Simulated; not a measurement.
# F6NiSn, r2SCAN: a self-consistent calculation at fixed positions

Program: an electronic-structure code (development build), plane waves with its own PAW datasets. The cell is a known structure type with other elements put in, at an estimated volume. It was generated, and needn't be a real material.

## Input

Lengths are in Å, energies in eV and positions fractional. Keys for the starting density, mixing and convergence are left out.

```yaml
crystal:
  lattice:
    - [5.07705687, 0.0, 0.0]
    - [-2.46735819, 4.4918105, 0.0]
    - [0.06713134, -2.67877211, 4.79692116]
  atoms:
    - { symbol: F, position: [0.2508, 0.8537, 0.7367] }
    - { symbol: F, position: [0.7492, 0.1463, 0.2633] }
    - { symbol: F, position: [0.5758, 0.4399, 0.7232] }
    - { symbol: F, position: [0.4242, 0.5601, 0.2768] }
    - { symbol: F, position: [0.8644, 0.1243, 0.7376] }
    - { symbol: F, position: [0.1356, 0.8757, 0.2624] }
    - { symbol: Ni, position: [0.0, 0.0, 0.0] }
    - { symbol: Sn, position: [0.5, 0.0, 0.5] }
kpoints:
  mp_grid: { grid: [4, 5, 4], shift: [0.5, 0.5, 0.0] }
magnetization:
  spin_polarized: false
scf:
  occupations: { method: fermi_dirac }
  lower_state_search: "off"
hamiltonian:
  pseudopotentials: { kind: paw }
  xc: r2scan
basis:
  ecutwfc: 500
```

## Result

- Free energy: -16742.6917 eV per cell, -2092.8365 eV per atom (its zero depends on the PAW datasets)
- Energy extrapolated to zero smearing: -16742.5760 eV per cell
- Valence electrons: 74
- k-points at the start of the run: 40
- Spin: not polarised

Electrons near each atom are the smooth valence density's integral over a sphere (radii in Å: F 0.96, Ni 1.38, Sn 1.40). The spheres may overlap, only waves up to 11 Å⁻¹ are summed, and the values aren't ionic charges.

| Atom | Electrons |
|---|---|
| F 1 | 6.77 |
| F 2 | 6.77 |
| F 3 | 6.78 |
| F 4 | 6.78 |
| F 5 | 6.78 |
| F 6 | 6.78 |
| Ni 7 | 17.02 |
| Sn 8 | 13.37 |

Long-wave Fourier components of the smooth valence density, as the integral over the cell of the density times exp(-iG·r), in electrons:

| h k l | d, Å | Re | Im |
|---|---|---|---|
| 0 0 1 | 4.797 | 0.79 | 0.00 |
| 1 0 0 | 4.310 | 2.13 | 0.00 |
| 1 -1 0 | 4.213 | 2.66 | 0.00 |
| 0 1 -1 | 4.202 | 2.35 | 0.00 |
| 0 1 0 | 3.922 | 28.9 | 0.00 |
| 1 -1 1 | 3.727 | 27.5 | 0.00 |
| 1 0 -1 | 3.695 | 27.3 | 0.00 |
| 1 0 1 | 2.871 | 19.7 | 0.00 |
| 1 -1 -1 | 2.800 | 16.4 | 0.00 |
| 0 1 -2 | 2.720 | 16.9 | 0.00 |
| 1 1 -1 | 2.591 | 10.1 | 0.00 |
| 1 -2 1 | 2.559 | 2.84 | 0.00 |
| 2 -1 0 | 2.538 | 3.25 | 0.00 |
| 0 1 1 | 2.498 | 8.57 | 0.00 |

This state isn't known to be the ground state. Spin polarisation was switched off, and a magnetic state may lie much lower.
